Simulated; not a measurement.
# In4Na4, revPBE: a self-consistent calculation at fixed positions

Program: an electronic-structure code (development build), plane waves with its own PAW datasets. The cell is a crystal's, with a point defect. It was generated, and needn't be a real material.

## Input

Lengths are in Å, energies in eV and positions fractional. Keys for the starting density, mixing and convergence are left out.

```yaml
crystal:
  lattice:
    - [-3.635836, 0.010834, 3.628452]
    - [3.587477, -0.001316, 3.580093]
    - [-0.01215, 7.190816, 0.009518]
  atoms:
    - { symbol: In, position: [0.008035, 0.995286, 0.509129] }
    - { symbol: In, position: [0.500377, 0.510331, 0.992981] }
    - { symbol: Na, position: [0.995372, 0.508939, 0.752602] }
    - { symbol: In, position: [0.494376, 0.001538, 0.262358] }
    - { symbol: In, position: [0.008822, 0.997433, 0.979209] }
    - { symbol: Na, position: [0.502379, 0.48601, 0.490605] }
    - { symbol: Na, position: [0.986102, 0.485051, 0.270456] }
    - { symbol: Na, position: [0.496362, 0.986435, 0.743546] }
kpoints:
  mp_grid: { grid: [4, 4, 3], shift: [0.5, 0.0, 0.5] }
magnetization:
  spin_polarized: false
scf:
  occupations: { method: fermi_dirac }
  lower_state_search: "off"
hamiltonian:
  pseudopotentials: { kind: paw }
  xc: revpbe
basis:
  ecutwfc: 420
```

## Result

- Free energy: -28368.6698 eV per cell, -3546.0837 eV per atom (its zero depends on the PAW datasets)
- Energy extrapolated to zero smearing: -28368.6214 eV per cell
- Valence electrons: 88
- k-points at the start of the run: 24
- Spin: not polarised

Electrons near each atom are the smooth valence density's integral over a sphere (radii in Å: In 1.40, Na 1.40). The spheres may overlap, only waves up to 11 Å⁻¹ are summed, and the values aren't ionic charges.

| Atom | Electrons |
|---|---|
| In 1 | 11.47 |
| In 2 | 11.43 |
| Na 3 | 8.42 |
| In 4 | 11.44 |
| In 5 | 11.40 |
| Na 6 | 8.34 |
| Na 7 | 8.35 |
| Na 8 | 8.38 |

Long-wave Fourier components of the smooth valence density, as its integral over the cell times exp(-iG·r), in electrons:

| h k l | d, Å | Re | Im |
|---|---|---|---|
| 0 0 1 | 7.191 | 1.04 | -0.97 |
| 1 0 0 | 5.137 | -0.02 | -0.61 |
| 0 1 0 | 5.068 | 5.32 | 0.74 |
| 1 0 1 | 4.188 | -1.67 | 3.87 |
| 1 0 -1 | 4.171 | -2.39 | -4.20 |
| 0 1 -1 | 4.144 | -0.53 | 1.62 |
| 0 1 1 | 4.142 | -4.42 | 0.82 |
| 1 -1 0 | 3.611 | 3.14 | -2.01 |
| 1 1 0 | 3.604 | 3.30 | -2.67 |
| 0 0 2 | 3.595 | 3.17 | 5.74 |
| 1 -1 1 | 3.232 | 2.76 | 3.92 |
| 1 1 1 | 3.225 | 2.04 | 1.56 |
| 1 -1 -1 | 3.223 | 2.97 | -1.37 |
| 1 1 -1 | 3.219 | 3.57 | -3.51 |

This state isn't known to be the ground state.
